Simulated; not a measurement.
# H8Cl2N4Zn, PBE: a self-consistent calculation at fixed positions

Program: an electronic-structure code (development build), plane waves with its own PAW datasets. The cell is strained, with displaced atoms. It was generated, and needn't be a real material.

## Input

Lengths are in Å, energies in eV and positions fractional. Keys for the starting density, mixing and convergence are left out.

```yaml
crystal:
  lattice:
    - [4.51042, 4.075054, -0.150647]
    - [4.495755, -4.058407, -0.288971]
    - [1.302356, -0.06745, -4.11407]
  atoms:
    - { symbol: H, position: [0.332496, 0.001925, 0.441191] }
    - { symbol: H, position: [0.002267, 0.670741, 0.562543] }
    - { symbol: H, position: [0.677013, 0.99176, 0.523487] }
    - { symbol: H, position: [0.984902, 0.324488, 0.467388] }
    - { symbol: Cl, position: [0.269264, 0.307485, 0.009562] }
    - { symbol: Cl, position: [0.705356, 0.732513, 0.980504] }
    - { symbol: "N", position: [0.247714, 0.866103, 0.60659] }
    - { symbol: "N", position: [0.131982, 0.770919, 0.357115] }
    - { symbol: "N", position: [0.752601, 0.129654, 0.393782] }
    - { symbol: "N", position: [0.865437, 0.238726, 0.623268] }
    - { symbol: H, position: [0.376461, 0.735924, 0.667288] }
    - { symbol: H, position: [0.274921, 0.612289, 0.329469] }
    - { symbol: H, position: [0.612361, 0.261279, 0.352174] }
    - { symbol: H, position: [0.727795, 0.37856, 0.693539] }
    - { symbol: Zn, position: [0.011073, 0.97589, 0.998957] }
kpoints:
  mp_grid: { grid: [3, 3, 5], shift: [0.5, 0.5, 0.0] }
magnetization:
  spin_polarized: false
scf:
  occupations: { method: fermi_dirac }
  lower_state_search: "off"
hamiltonian:
  pseudopotentials: { kind: paw }
  xc: pbe
basis:
  ecutwfc: 420
```

## Result

- Free energy: -7143.6481 eV per cell, -476.2432 eV per atom (its zero depends on the PAW datasets)
- Energy extrapolated to zero smearing: -7143.6481 eV per cell
- Valence electrons: 54
- k-points at the start of the run: 23
- Spin: not polarised

Electrons near each atom are the smooth valence density's integral over a sphere (radii in Å: H 0.66, Cl 1.28, N 1.02, Zn 1.40). The spheres may overlap, only waves up to 11 Å⁻¹ are summed, and the values aren't ionic charges.

| Atom | Electrons |
|---|---|
| H 1 | 0.96 |
| H 2 | 0.80 |
| H 3 | 1.09 |
| H 4 | 1.11 |
| Cl 5 | 6.21 |
| Cl 6 | 6.23 |
| N 7 | 5.19 |
| N 8 | 5.01 |
| N 9 | 5.22 |
| N 10 | 5.18 |
| H 11 | 0.85 |
| H 12 | 0.64 |
| H 13 | 0.79 |
| H 14 | 0.71 |
| Zn 15 | 11.42 |

Long-wave Fourier components of the smooth valence density, as its integral over the cell times exp(-iG·r), in electrons:

| h k l | d, Å | Re | Im |
|---|---|---|---|
| 1 0 0 | 5.903 | 13.9 | -0.79 |
| 0 1 0 | 5.817 | 14.3 | 1.89 |
| 1 1 0 | 4.226 | 14.1 | 1.18 |
| 1 -1 0 | 4.065 | 4.75 | -0.16 |
| 0 0 1 | 4.044 | 3.92 | 0.12 |
| 0 1 1 | 3.828 | 2.92 | 1.66 |
| 1 0 1 | 3.738 | 3.02 | -1.28 |
| 1 1 1 | 3.618 | 0.54 | 0.92 |
| 1 0 -1 | 3.041 | 4.55 | -0.93 |
| 0 1 -1 | 2.973 | 1.82 | 2.03 |
| 2 0 0 | 2.951 | -5.88 | -1.98 |
| 1 -1 -1 | 2.917 | 23.5 | -0.89 |
| 0 2 0 | 2.909 | -5.43 | 4.35 |
| 1 -1 1 | 2.819 | 21.5 | -0.53 |

This state isn't known to be the ground state.
